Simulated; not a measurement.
# Se8Rb2Nd4Cu2, PBEsol: a self-consistent calculation at fixed positions

Program: an electronic-structure code (development build), plane waves with its own PAW datasets. The cell is a known structure type with other elements put in, then strained and with its atoms displaced. It was generated, and needn't be a real material.

## Input

Lengths are in Å, energies in eV and positions fractional. Keys for the starting density, mixing and convergence are left out.

```yaml
crystal:
  lattice:
    - [4.102117, 0.036183, 0.01545]
    - [1.989125, -6.987717, 0.002428]
    - [-0.052927, -0.010601, -14.237552]
  atoms:
    - { symbol: Se, position: [0.024935, 0.991813, 0.994477] }
    - { symbol: Se, position: [0.99483, 0.999824, 0.501552] }
    - { symbol: Rb, position: [0.106868, 0.783806, 0.750014] }
    - { symbol: Rb, position: [0.891523, 0.22058, 0.253238] }
    - { symbol: Nd, position: [0.354752, 0.267325, 0.939863] }
    - { symbol: Nd, position: [0.642577, 0.724892, 0.440714] }
    - { symbol: Nd, position: [0.614564, 0.73119, 0.059209] }
    - { symbol: Nd, position: [0.371531, 0.264448, 0.560514] }
    - { symbol: Se, position: [0.268483, 0.480404, 0.386454] }
    - { symbol: Se, position: [0.726889, 0.52263, 0.885381] }
    - { symbol: Se, position: [0.737722, 0.514921, 0.616947] }
    - { symbol: Se, position: [0.255034, 0.48306, 0.112464] }
    - { symbol: Se, position: [0.433812, 0.14679, 0.748694] }
    - { symbol: Se, position: [0.56021, 0.844867, 0.251528] }
    - { symbol: Cu, position: [0.828907, 0.322262, 0.750564] }
    - { symbol: Cu, position: [0.169034, 0.664274, 0.253322] }
kpoints:
  mp_grid: { grid: [5, 3, 2], shift: [0.5, 0.5, 0.5] }
magnetization:
  spin_polarized: false
scf:
  occupations: { method: fermi_dirac }
  lower_state_search: "off"
hamiltonian:
  pseudopotentials: { kind: paw }
  xc: pbesol
basis:
  ecutwfc: 420
```

## Result

- Free energy: -91965.3951 eV per cell, -5747.8372 eV per atom (its zero depends on the PAW datasets)
- Energy extrapolated to zero smearing: -91964.1356 eV per cell
- Valence electrons: 240
- k-points at the start of the run: 15
- Spin: not polarised

Electrons near each atom are the smooth valence density's integral over a sphere (radii in Å: Se 1.40, Rb 1.40, Nd 1.40, Cu 1.40). The spheres may overlap, only waves up to 11 Å⁻¹ are summed, and the values aren't ionic charges.

| Atom | Electrons |
|---|---|
| Se 1 | 15.13 |
| Se 2 | 15.10 |
| Rb 3 | 7.48 |
| Rb 4 | 7.47 |
| Nd 5 | 11.56 |
| Nd 6 | 11.57 |
| Nd 7 | 11.58 |
| Nd 8 | 11.57 |
| Se 9 | 15.25 |
| Se 10 | 15.19 |
| Se 11 | 15.22 |
| Se 12 | 15.21 |
| Se 13 | 15.23 |
| Se 14 | 15.21 |
| Cu 15 | 18.80 |
| Cu 16 | 18.81 |

Long-wave Fourier components of the smooth valence density, as its integral over the cell times exp(-iG·r), in electrons:

| h k l | d, Å | Re | Im |
|---|---|---|---|
| 0 0 1 | 14.237 | -0.55 | 1.29 |
| 0 0 2 | 7.119 | -8.49 | 1.92 |
| 0 1 0 | 7.005 | -31.7 | 0.47 |
| 0 1 1 | 6.289 | 52.6 | 3.99 |
| 0 1 -1 | 6.282 | -52.6 | -1.43 |
| 0 1 2 | 4.997 | 13.1 | 1.12 |
| 0 1 -2 | 4.989 | 15.4 | 0.99 |
| 0 0 3 | 4.746 | 2.73 | 1.15 |
| 1 0 0 | 3.955 | -1.89 | -2.61 |
| 0 1 3 | 3.932 | -12.6 | 2.07 |
| 0 1 -3 | 3.926 | 11.2 | -0.19 |
| 1 1 0 | 3.918 | 5.91 | -2.16 |
| 1 0 -1 | 3.818 | 34.6 | -3.80 |
| 1 0 1 | 3.803 | -35.4 | -3.57 |

This state isn't known to be the ground state.
